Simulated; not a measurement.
# Co2Cu4O6, a composed functional: a self-consistent calculation at fixed positions

Program: an electronic-structure code (development build), plane waves with its own PAW datasets. The cell is strained, with displaced atoms. It was generated, and needn't be a real material.

## Input

Lengths are in Å, energies in eV and positions fractional. Keys for the starting density, mixing and convergence are left out.

```yaml
crystal:
  lattice:
    - [9.325468, -0.046509, -0.257554]
    - [-0.019675, 3.886722, 0.012273]
    - [-0.087544, 0.009862, 3.2684]
  atoms:
    - { symbol: Co, position: [0.248508, 0.233366, 0.324118] }
    - { symbol: Co, position: [0.743123, 0.731189, 0.636149] }
    - { symbol: Cu, position: [0.082733, 0.75342, 0.811788] }
    - { symbol: Cu, position: [0.422301, 0.753981, 0.792264] }
    - { symbol: Cu, position: [0.590021, 0.248919, 0.166765] }
    - { symbol: Cu, position: [0.905479, 0.262676, 0.178141] }
    - { symbol: O, position: [0.254562, 0.759439, 0.45944] }
    - { symbol: O, position: [0.756585, 0.252063, 0.564172] }
    - { symbol: O, position: [0.086051, 0.226178, 0.897371] }
    - { symbol: O, position: [0.404795, 0.231073, 0.858208] }
    - { symbol: O, position: [0.596147, 0.770933, 0.12979] }
    - { symbol: O, position: [0.911138, 0.766829, 0.108579] }
kpoints:
  mp_grid: { grid: [2, 5, 6], shift: [0.0, 0.5, 0.0] }
magnetization:
  spin_polarized: false
scf:
  occupations: { method: fermi_dirac, width: 0.0294 }
  lower_state_search: "off"
hamiltonian:
  pseudopotentials: { kind: paw }
  xc: { exchange: r2scan, correlation: pbe }
basis:
  ecutwfc: 500
```

## Result

- Free energy: -40187.9605 eV per cell, -3348.9967 eV per atom (its zero depends on the PAW datasets)
- Energy extrapolated to zero smearing: -40187.9460 eV per cell
- Valence electrons: 146
- k-points at the start of the run: 32
- Spin: not polarised

Electrons near each atom are the smooth valence density's integral over a sphere (radii in Å: Co 1.39, Cu 1.40, O 0.95). The spheres may overlap, only waves up to 11 Å⁻¹ are summed, and the values aren't ionic charges.

| Atom | Electrons |
|---|---|
| Co 1 | 16.69 |
| Co 2 | 16.74 |
| Cu 3 | 19.07 |
| Cu 4 | 19.35 |
| Cu 5 | 19.17 |
| Cu 6 | 19.14 |
| O 7 | 5.75 |
| O 8 | 5.77 |
| O 9 | 5.71 |
| O 10 | 5.71 |
| O 11 | 5.75 |
| O 12 | 5.70 |

Long-wave Fourier components of the smooth valence density, as the integral over the cell of the density times exp(-iG·r), in electrons:

| h k l | d, Å | Re | Im |
|---|---|---|---|
| 1 0 0 | 9.315 | -0.70 | 2.48 |
| 2 0 0 | 4.657 | -0.03 | -0.91 |
| 0 1 0 | 3.886 | 2.18 | 0.02 |
| 1 -1 0 | 3.599 | -5.48 | -3.43 |
| 1 1 0 | 3.574 | 3.41 | -5.39 |
| 0 0 1 | 3.265 | 14.0 | 0.80 |
| 1 0 -1 | 3.135 | -8.66 | 2.32 |
| 3 0 0 | 3.105 | -0.11 | -0.26 |
| 1 0 1 | 3.030 | 12.4 | -0.90 |
| 2 -1 0 | 2.998 | -1.25 | -4.99 |
| 2 1 0 | 2.970 | 2.94 | 2.51 |
| 2 0 -1 | 2.744 | 35.9 | -7.67 |
| 2 0 1 | 2.608 | 34.6 | 3.14 |
| 0 1 1 | 2.507 | -52.6 | -6.89 |

This state isn't known to be the ground state. Spin polarisation was switched off, and a magnetic state may lie much lower.
